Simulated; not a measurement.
# Pb3Ce, PBE: a self-consistent calculation at fixed positions

Program: an electronic-structure code (development build), plane waves with its own PAW datasets. The cell matches entry 1525520 of the Crystallography Open Database, at 0.974 times its volume per atom.

## Input

Lengths are in Å, energies in eV and positions fractional. Keys for the starting density, mixing and convergence are left out.

```yaml
crystal:
  lattice:
    - [4.830946, 0.0, 0.0]
    - [0.0, 4.830946, 0.0]
    - [0.0, 0.0, 4.830946]
  atoms:
    - { symbol: Pb, position: [0.0, 0.5, 0.5] }
    - { symbol: Pb, position: [0.5, 0.0, 0.5] }
    - { symbol: Pb, position: [0.5, 0.5, 0.0] }
    - { symbol: Ce, position: [0.0, 0.0, 0.0] }
kpoints:
  mp_grid: { grid: [4, 4, 4], shift: [0.5, 0.5, 0.5] }
magnetization:
  spin_polarized: false
scf:
  occupations: { method: fermi_dirac }
  lower_state_search: "off"
hamiltonian:
  pseudopotentials: { kind: paw }
  xc: pbe
basis:
  ecutwfc: 420
```

## Result

- Free energy: -42296.3365 eV per cell, -10574.0841 eV per atom (its zero depends on the PAW datasets)
- Energy extrapolated to zero smearing: -42296.2132 eV per cell
- Valence electrons: 54
- k-points at the start of the run: 4
- Spin: not polarised

Electrons near each atom are the smooth valence density's integral over a sphere (radii in Å: Pb 1.40, Ce 1.40). The spheres may overlap, only waves up to 11 Å⁻¹ are summed, and the values aren't ionic charges.

| Atom | Electrons |
|---|---|
| Pb 1 | 12.09 |
| Pb 2 | 12.09 |
| Pb 3 | 12.09 |
| Ce 4 | 9.35 |

Long-wave Fourier components of the smooth valence density, as its integral over the cell times exp(-iG·r), in electrons:

| h k l | d, Å | Re | Im |
|---|---|---|---|
| 0 0 1 | 4.831 | -2.70 | 0.00 |
| 0 1 0 | 4.831 | -2.70 | 0.00 |
| 1 0 0 | 4.831 | -2.70 | 0.00 |
| 0 1 1 | 3.416 | -2.99 | 0.00 |
| 0 1 -1 | 3.416 | -2.99 | 0.00 |
| 1 0 1 | 3.416 | -2.99 | 0.00 |
| 1 0 -1 | 3.416 | -2.99 | 0.00 |
| 1 1 0 | 3.416 | -2.99 | 0.00 |
| 1 -1 0 | 3.416 | -2.99 | 0.00 |
| 1 1 1 | 2.789 | 24.6 | 0.00 |
| 1 1 -1 | 2.789 | 24.6 | 0.00 |
| 1 -1 1 | 2.789 | 24.6 | 0.00 |
| 1 -1 -1 | 2.789 | 24.6 | 0.00 |
| 0 0 2 | 2.416 | 20.1 | 0.00 |

This state isn't known to be the ground state.
